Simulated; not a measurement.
# S3SeTl3, PBEsol: a self-consistent calculation at fixed positions

Program: an electronic-structure code (development build), plane waves with its own PAW datasets. The cell is a crystal's, with a point defect. It was generated, and needn't be a real material.

## Input

Lengths are in Å, energies in eV and positions fractional. Keys for the starting density, mixing and convergence are left out.

```yaml
crystal:
  lattice:
    - [-3.855527, 3.893877, 3.850916]
    - [3.796622, -3.872049, 3.770184]
    - [3.799775, 3.816298, -3.829088]
  atoms:
    - { symbol: S, position: [0.331169, 0.338587, 0.331445] }
    - { symbol: S, position: [0.672361, 0.003339, 0.001196] }
    - { symbol: S, position: [0.002935, 0.663887, 0.007389] }
    - { symbol: Se, position: [0.004203, 0.993256, 0.999233] }
    - { symbol: Tl, position: [0.993815, 0.497574, 0.500841] }
    - { symbol: Tl, position: [0.505357, 0.009131, 0.505545] }
    - { symbol: Tl, position: [0.498355, 0.502617, 0.995886] }
kpoints:
  mp_grid: { grid: [4, 4, 4], shift: [0.0, 0.5, 0.0] }
magnetization:
  spin_polarized: false
scf:
  occupations: { method: gaussian, width: 0.0227 }
  lower_state_search: "off"
hamiltonian:
  pseudopotentials: { kind: paw }
  xc: pbesol
total_charge: 2
basis:
  ecutwfc: 420
```

## Result

- Free energy: -41976.0932 eV per cell, -5996.5847 eV per atom (its zero depends on the PAW datasets)
- Energy extrapolated to zero smearing: -41976.0916 eV per cell
- Valence electrons: 71
- k-points at the start of the run: 32
- Spin: not polarised

Electrons near each atom are the smooth valence density's integral over a sphere (radii in Å: S 1.32, Se 1.40, Tl 1.40). The spheres may overlap, only waves up to 11 Å⁻¹ are summed, and the values aren't ionic charges.

| Atom | Electrons |
|---|---|
| S 1 | 5.10 |
| S 2 | 5.06 |
| S 3 | 5.11 |
| Se 4 | 15.10 |
| Tl 5 | 11.04 |
| Tl 6 | 11.04 |
| Tl 7 | 11.04 |

Long-wave Fourier components of the smooth valence density, as its integral over the cell times exp(-iG·r), in electrons:

| h k l | d, Å | Re | Im |
|---|---|---|---|
| 1 -1 0 | 5.450 | 3.28 | -0.83 |
| 1 0 0 | 5.435 | 3.61 | 0.24 |
| 1 0 -1 | 5.421 | 10.5 | 3.54 |
| 0 1 -1 | 5.405 | 10.2 | 5.02 |
| 0 0 1 | 5.372 | 10.4 | -3.56 |
| 0 1 0 | 5.338 | 3.19 | -0.06 |
| 1 -1 1 | 3.855 | 32.6 | -3.24 |
| 1 1 -1 | 3.810 | 32.3 | 2.96 |
| 1 -1 -1 | 3.798 | 32.2 | 2.82 |
| 2 -1 0 | 3.163 | -0.47 | -9.11 |
| 2 0 -1 | 3.145 | 3.50 | -5.77 |
| 2 -1 -1 | 3.144 | 3.39 | -5.52 |
| 1 -2 1 | 3.135 | 3.78 | 3.85 |
| 0 1 -2 | 3.121 | 3.64 | 5.32 |

This state isn't known to be the ground state.
